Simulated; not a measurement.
# IBi3O4, a composed functional: a self-consistent calculation at fixed positions

Program: an electronic-structure code (development build), plane waves with its own PAW datasets. The cell is a known structure type with other elements put in, then strained and with its atoms displaced. It was generated, and needn't be a real material.

## Input

Lengths are in Å, energies in eV and positions fractional. Keys for the starting density, mixing and convergence are left out.

```yaml
crystal:
  lattice:
    - [3.810022, 0.035902, -0.016028]
    - [0.035902, 3.816093, 0.011724]
    - [-0.039309, 0.028755, 9.505988]
  atoms:
    - { symbol: I, position: [0.972515, 0.064157, 0.502367] }
    - { symbol: Bi, position: [0.480337, 0.50411, 0.748265] }
    - { symbol: Bi, position: [0.476828, 0.469422, 0.283729] }
    - { symbol: Bi, position: [0.955087, 0.013862, 0.994821] }
    - { symbol: O, position: [0.544316, 0.059736, 0.85439] }
    - { symbol: O, position: [0.982049, 0.483621, 0.886411] }
    - { symbol: O, position: [0.537136, 0.001756, 0.142436] }
    - { symbol: O, position: [0.955435, 0.519511, 0.1125] }
kpoints:
  mp_grid: { grid: [5, 5, 2], shift: [0.5, 0.0, 0.5] }
magnetization:
  spin_polarized: false
scf:
  occupations: { method: fermi_dirac, width: 0.0954 }
  lower_state_search: "off"
hamiltonian:
  pseudopotentials: { kind: paw }
  xc: { exchange: r2scan, correlation: pbe }
basis:
  ecutwfc: 500
```

## Result

- Free energy: -47025.0000 eV per cell, -5878.1250 eV per atom (its zero depends on the PAW datasets)
- Energy extrapolated to zero smearing: -47024.9736 eV per cell
- Valence electrons: 86
- k-points at the start of the run: 25
- Spin: not polarised

Electrons near each atom are the smooth valence density's integral over a sphere (radii in Å: I 1.40, Bi 1.40, O 0.95). The spheres may overlap, only waves up to 11 Å⁻¹ are summed, and the values aren't ionic charges.

| Atom | Electrons |
|---|---|
| I 1 | 15.17 |
| Bi 2 | 12.84 |
| Bi 3 | 12.57 |
| Bi 4 | 13.14 |
| O 5 | 5.89 |
| O 6 | 5.81 |
| O 7 | 5.71 |
| O 8 | 5.70 |

Long-wave Fourier components of the smooth valence density, as its integral over the cell times exp(-iG·r), in electrons:

| h k l | d, Å | Re | Im |
|---|---|---|---|
| 0 0 1 | 9.506 | 11.0 | 1.04 |
| 0 0 2 | 4.753 | 2.51 | 4.47 |
| 0 1 0 | 3.816 | 1.40 | -8.93 |
| 1 0 0 | 3.809 | 2.29 | 6.65 |
| 0 1 1 | 3.549 | -0.63 | 2.89 |
| 1 0 -1 | 3.546 | 0.95 | 3.44 |
| 0 1 -1 | 3.533 | -1.14 | 3.15 |
| 1 0 1 | 3.526 | 1.07 | 4.09 |
| 0 0 3 | 3.168 | -10.6 | -0.70 |
| 1 0 -2 | 2.985 | 34.7 | 8.00 |
| 0 1 2 | 2.984 | 31.6 | -6.12 |
| 0 1 -2 | 2.966 | 25.1 | -0.03 |
| 1 0 2 | 2.960 | 36.2 | 2.96 |
| 1 1 0 | 2.722 | 13.8 | 4.27 |

This state isn't known to be the ground state.
